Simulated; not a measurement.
# Pd4Sc2, PBE: a self-consistent calculation at fixed positions

Program: an electronic-structure code (development build), plane waves with its own PAW datasets. The cell is a known structure type with other elements put in, then strained and with its atoms displaced. It was generated, and needn't be a real material.

## Input

Lengths are in Å, energies in eV and positions fractional. Keys for the starting density, mixing and convergence are left out.

```yaml
crystal:
  lattice:
    - [0.048477, 3.565709, 3.298647]
    - [3.716652, -0.082206, 3.42933]
    - [3.638783, 3.618523, -0.004338]
  atoms:
    - { symbol: Pd, position: [0.641371, 0.611789, 0.646621] }
    - { symbol: Pd, position: [0.133299, 0.64144, 0.614016] }
    - { symbol: Pd, position: [0.622273, 0.630995, 0.13994] }
    - { symbol: Pd, position: [0.635786, 0.142433, 0.628722] }
    - { symbol: Sc, position: [0.006241, 0.009375, 0.980558] }
    - { symbol: Sc, position: [0.265046, 0.246931, 0.263438] }
kpoints:
  mp_grid: { grid: [5, 4, 5], shift: [0.5, 0.5, 0.5] }
magnetization:
  spin_polarized: false
scf:
  occupations: { method: fermi_dirac }
  lower_state_search: "off"
hamiltonian:
  pseudopotentials: { kind: paw }
  xc: pbe
basis:
  ecutwfc: 420
```

## Result

- Free energy: -32165.1471 eV per cell, -5360.8578 eV per atom (its zero depends on the PAW datasets)
- Energy extrapolated to zero smearing: -32165.0848 eV per cell
- Valence electrons: 94
- k-points at the start of the run: 50
- Spin: not polarised

Electrons near each atom are the smooth valence density's integral over a sphere (radii in Å: Pd 1.40, Sc 1.40). The spheres may overlap, only waves up to 11 Å⁻¹ are summed, and the values aren't ionic charges.

| Atom | Electrons |
|---|---|
| Pd 1 | 17.88 |
| Pd 2 | 17.93 |
| Pd 3 | 17.87 |
| Pd 4 | 17.80 |
| Sc 5 | 9.67 |
| Sc 6 | 9.69 |

Long-wave Fourier components of the smooth valence density, as its integral over the cell times exp(-iG·r), in electrons:

| h k l | d, Å | Re | Im |
|---|---|---|---|
| 0 1 0 | 4.206 | -12.5 | 11.2 |
| 0 0 1 | 4.084 | -12.8 | 13.0 |
| 1 1 1 | 4.076 | -13.1 | -9.34 |
| 1 0 0 | 3.997 | -11.7 | 12.6 |
| 0 1 1 | 3.652 | 2.34 | 0.75 |
| 1 0 1 | 3.631 | -3.48 | 2.31 |
| 1 1 0 | 3.363 | 3.68 | -0.51 |
| 1 -1 0 | 2.584 | 10.7 | -2.78 |
| 1 1 2 | 2.566 | 11.0 | 2.07 |
| 1 2 1 | 2.519 | 10.8 | -0.56 |
| 0 1 -1 | 2.516 | 10.2 | 0.34 |
| 1 0 -1 | 2.431 | 10.2 | -0.89 |
| 2 1 1 | 2.421 | 10.0 | -1.05 |
| 0 2 1 | 2.219 | 17.9 | 15.5 |

This state isn't known to be the ground state.
